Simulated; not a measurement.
# U4Se4O4, PBE: a self-consistent calculation at fixed positions

Program: an electronic-structure code (development build), plane waves with its own PAW datasets. The cell matches entry 2001365 of the Crystallography Open Database, at 1.031 times its volume per atom.

## Input

Lengths are in Å, energies in eV and positions fractional. Keys for the starting density, mixing and convergence are left out.

```yaml
crystal:
  lattice:
    - [3.92526193, 0.0, 0.0]
    - [0.0, 3.92526193, 0.0]
    - [0.0, 0.0, 14.0379895]
  atoms:
    - { symbol: U, position: [0.25, 0.25, 0.09473], spin: 2.0 }
    - { symbol: U, position: [0.25, 0.25, 0.59473], spin: 2.0 }
    - { symbol: U, position: [0.75, 0.75, 0.40527], spin: 2.0 }
    - { symbol: U, position: [0.75, 0.75, 0.90527], spin: 2.0 }
    - { symbol: Se, position: [0.25, 0.25, 0.3164] }
    - { symbol: Se, position: [0.25, 0.25, 0.8164] }
    - { symbol: Se, position: [0.75, 0.75, 0.1836] }
    - { symbol: Se, position: [0.75, 0.75, 0.6836] }
    - { symbol: O, position: [0.75, 0.25, 0.0] }
    - { symbol: O, position: [0.75, 0.25, 0.5] }
    - { symbol: O, position: [0.25, 0.75, 0.0] }
    - { symbol: O, position: [0.25, 0.75, 0.5] }
kpoints:
  mp_grid: { grid: [5, 5, 2], shift: [0.5, 0.5, 0.0] }
magnetization:
  spin_polarized: true
scf:
  occupations: { method: fermi_dirac, width: 0.0536 }
hamiltonian:
  pseudopotentials: { kind: paw }
  xc: pbe
basis:
  ecutwfc: 420
```

## Result

- Free energy: -80525.4267 eV per cell, -6710.4522 eV per atom (its zero depends on the PAW datasets)
- Energy extrapolated to zero smearing: -80525.2890 eV per cell
- Valence electrons: 144
- k-points at the start of the run: 26 (the crystal's symmetry wasn't imposed)
- Spin: collinear
- Total spin moment of the cell: about 8.0 μB

Electrons near each atom are the smooth valence density's integral over a sphere (radii in Å: U 1.40, Se 1.40, O 0.95). The spheres may overlap, only waves up to 11 Å⁻¹ are summed, and the values aren't ionic charges. The spin moments are the program's own, from other spheres that don't overlap.

| Atom | Electrons | Spin moment, μB |
|---|---|---|
| U 1 | 10.85 | 1.73 |
| U 2 | 10.85 | 1.73 |
| U 3 | 10.85 | 1.73 |
| U 4 | 10.85 | 1.73 |
| Se 5 | 15.09 | -0.09 |
| Se 6 | 15.09 | -0.09 |
| Se 7 | 15.09 | -0.09 |
| Se 8 | 15.09 | -0.09 |
| O 9 | 5.72 | -0.06 |
| O 10 | 5.72 | -0.06 |
| O 11 | 5.72 | -0.06 |
| O 12 | 5.72 | -0.06 |

Long-wave Fourier components of the smooth valence density, as the integral over the cell of the density times exp(-iG·r), in electrons:

| h k l | d, Å | Re | Im |
|---|---|---|---|
| 0 0 4 | 3.510 | -5.32 | 0.00 |
| 0 1 2 | 3.426 | 10.4 | 0.00 |
| 0 1 -2 | 3.426 | -10.4 | 0.00 |
| 1 0 2 | 3.426 | 10.4 | 0.00 |
| 1 0 -2 | 3.426 | -10.4 | 0.00 |
| 1 1 0 | 2.776 | -43.5 | 0.00 |
| 1 -1 0 | 2.776 | 43.5 | 0.00 |
| 0 1 4 | 2.616 | -51.1 | 0.00 |
| 0 1 -4 | 2.616 | 51.1 | 0.00 |
| 1 0 4 | 2.616 | -51.1 | 0.00 |
| 1 0 -4 | 2.616 | 51.1 | 0.00 |
| 1 1 2 | 2.581 | 36.2 | -0.01 |
| 1 1 -2 | 2.581 | 36.2 | 0.01 |
| 1 -1 2 | 2.581 | -36.2 | -0.01 |

This state isn't known to be the ground state. An open f shell has many self-consistent states, and a run often ends in a higher one.
